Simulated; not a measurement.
# Ag4Er2In2, PBE: a self-consistent calculation at fixed positions

Program: an electronic-structure code (development build), plane waves with its own PAW datasets. The cell matches entry 1509792 of the Crystallography Open Database, at 0.989 times its volume per atom.

## Input

Lengths are in Å, energies in eV and positions fractional. Keys for the starting density, mixing and convergence are left out.

```yaml
crystal:
  lattice:
    - [0.0, 6.8575392, 6.8575392]
    - [3.4287696, 0.0, 3.4287696]
    - [3.4287696, 3.4287696, 0.0]
  atoms:
    - { symbol: Ag, position: [0.125, 0.25, 0.25], spin: 0.0 }
    - { symbol: Ag, position: [0.625, 0.25, 0.25], spin: 0.0 }
    - { symbol: Ag, position: [0.375, 0.75, 0.75], spin: 0.0 }
    - { symbol: Ag, position: [0.875, 0.75, 0.75], spin: 0.0 }
    - { symbol: Er, position: [0.0, 0.0, 0.0], spin: 3.0 }
    - { symbol: Er, position: [0.5, 0.0, 0.0], spin: 3.0 }
    - { symbol: In, position: [0.25, 0.5, 0.5], spin: 0.0 }
    - { symbol: In, position: [0.75, 0.5, 0.5], spin: 0.0 }
kpoints:
  mp_grid: { grid: [3, 5, 5], shift: [0.0, 0.0, 0.0] }
magnetization:
  spin_polarized: true
scf:
  occupations: { method: fermi_dirac, width: 0.013 }
hamiltonian:
  pseudopotentials: { kind: paw }
  xc: pbe
basis:
  ecutwfc: 420
```

## Result

- Free energy: -65734.7538 eV per cell, -8216.8442 eV per atom (its zero depends on the PAW datasets)
- Energy extrapolated to zero smearing: -65734.7464 eV per cell
- Valence electrons: 146
- k-points at the start of the run: 38 (the crystal's symmetry wasn't imposed)
- Spin: collinear
- Total spin moment of the cell: about 5.2 μB

Electrons near each atom are the smooth valence density's integral over a sphere (radii in Å: Ag 1.40, Er 1.40, In 1.40). The spheres may overlap, only waves up to 11 Å⁻¹ are summed, and the values aren't ionic charges. The spin moments are the program's own, from other spheres that don't overlap.

| Atom | Electrons | Spin moment, μB |
|---|---|---|
| Ag 1 | 18.16 | 0.00 |
| Ag 2 | 18.16 | 0.00 |
| Ag 3 | 18.16 | 0.00 |
| Ag 4 | 18.16 | 0.00 |
| Er 5 | 19.99 | 2.59 |
| Er 6 | 19.99 | 2.59 |
| In 7 | 11.53 | 0.00 |
| In 8 | 11.53 | 0.00 |

Long-wave Fourier components of the smooth valence density, as its integral over the cell times exp(-iG·r), in electrons:

| h k l | d, Å | Re | Im |
|---|---|---|---|
| 0 0 1 | 3.959 | 15.1 | 0.00 |
| 0 1 0 | 3.959 | 15.1 | 0.00 |
| 2 0 0 | 3.959 | 15.1 | 0.00 |
| 2 1 1 | 3.959 | 15.1 | 0.00 |
| 0 1 1 | 3.429 | -6.97 | 0.00 |
| 2 0 1 | 3.429 | -6.98 | 0.00 |
| 2 1 0 | 3.429 | -6.98 | 0.00 |
| 0 1 -1 | 2.425 | 78.6 | 0.00 |
| 2 0 -1 | 2.425 | 78.6 | 0.00 |
| 2 1 2 | 2.425 | 78.6 | 0.00 |
| 2 2 1 | 2.425 | 78.6 | 0.00 |
| 2 -1 0 | 2.425 | 78.6 | 0.00 |
| 4 1 1 | 2.425 | 78.6 | 0.00 |
| 0 1 2 | 2.068 | 11.3 | 0.00 |

This state isn't known to be the ground state. An open f shell has many self-consistent states, and a run often ends in a higher one.
